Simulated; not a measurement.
# Eu2Si4H4, PBE: a self-consistent calculation at fixed positions

Program: an electronic-structure code (development build), plane waves with its own PAW datasets. The cell is a known structure type with other elements put in, at an estimated volume. It was generated, and needn't be a real material.

## Input

Lengths are in Å, energies in eV and positions fractional. Keys for the starting density, mixing and convergence are left out.

```yaml
crystal:
  lattice:
    - [1.97731744, 3.42481127, 0.0]
    - [-3.95463487, 6.84962253, 0.0]
    - [0.0, 0.0, 6.86598645]
  atoms:
    - { symbol: Eu, position: [0.0, 0.0, 0.0] }
    - { symbol: Eu, position: [0.0, 0.5, 0.0] }
    - { symbol: Si, position: [0.33333, 0.16667, 0.2617] }
    - { symbol: Si, position: [0.33333, 0.66667, 0.2617] }
    - { symbol: Si, position: [0.66667, 0.33333, 0.7383] }
    - { symbol: Si, position: [0.66667, 0.83333, 0.7383] }
    - { symbol: H, position: [0.33333, 0.16667, 0.6298] }
    - { symbol: H, position: [0.33333, 0.66667, 0.6298] }
    - { symbol: H, position: [0.66667, 0.33333, 0.3702] }
    - { symbol: H, position: [0.66667, 0.83333, 0.3702] }
kpoints:
  mp_grid: { grid: [5, 3, 3], shift: [0.5, 0.0, 0.0] }
magnetization:
  spin_polarized: true
scf:
  occupations: { method: gaussian, width: 0.0477 }
hamiltonian:
  pseudopotentials: { kind: paw }
  xc: pbe
basis:
  ecutwfc: 420
```

## Result

- Free energy: -20130.2654 eV per cell, -2013.0265 eV per atom (its zero depends on the PAW datasets)
- Energy extrapolated to zero smearing: -20130.2609 eV per cell
- Valence electrons: 54
- k-points at the start of the run: 23
- Spin: collinear
- Total spin moment of the cell: about 15.5 μB

Electrons near each atom are the smooth valence density's integral over a sphere (radii in Å: Eu 1.40, Si 1.40, H 0.66). The spheres may overlap, only waves up to 11 Å⁻¹ are summed, and the values aren't ionic charges. The spin moments are the program's own, from other spheres that don't overlap.

| Atom | Electrons | Spin moment, μB |
|---|---|---|
| Eu 1 | 14.91 | 6.69 |
| Eu 2 | 14.91 | 6.69 |
| Si 3 | 2.90 | 0.14 |
| Si 4 | 2.90 | 0.14 |
| Si 5 | 2.90 | 0.14 |
| Si 6 | 2.90 | 0.14 |
| H 7 | 0.47 | -0.03 |
| H 8 | 0.47 | -0.03 |
| H 9 | 0.47 | -0.03 |
| H 10 | 0.47 | -0.03 |

Long-wave Fourier components of the smooth valence density, as its integral over the cell times exp(-iG·r), in electrons:

| h k l | d, Å | Re | Im |
|---|---|---|---|
| 0 0 1 | 6.866 | 26.3 | 0.00 |
| 0 0 2 | 3.433 | 15.9 | 0.00 |
| 0 2 0 | 3.425 | 17.3 | 0.00 |
| 1 0 0 | 3.425 | 17.3 | 0.00 |
| 1 2 0 | 3.425 | 17.3 | 0.00 |
| 0 2 1 | 3.065 | 18.5 | 0.00 |
| 0 2 -1 | 3.065 | 22.7 | 0.00 |
| 1 0 1 | 3.065 | 18.5 | 0.00 |
| 1 0 -1 | 3.065 | 22.7 | 0.00 |
| 1 2 1 | 3.065 | 22.6 | 0.00 |
| 1 2 -1 | 3.065 | 18.5 | 0.00 |
| 0 2 2 | 2.425 | 14.7 | 0.00 |
| 0 2 -2 | 2.425 | 18.3 | 0.00 |
| 1 0 2 | 2.425 | 14.7 | 0.00 |

This state isn't known to be the ground state.
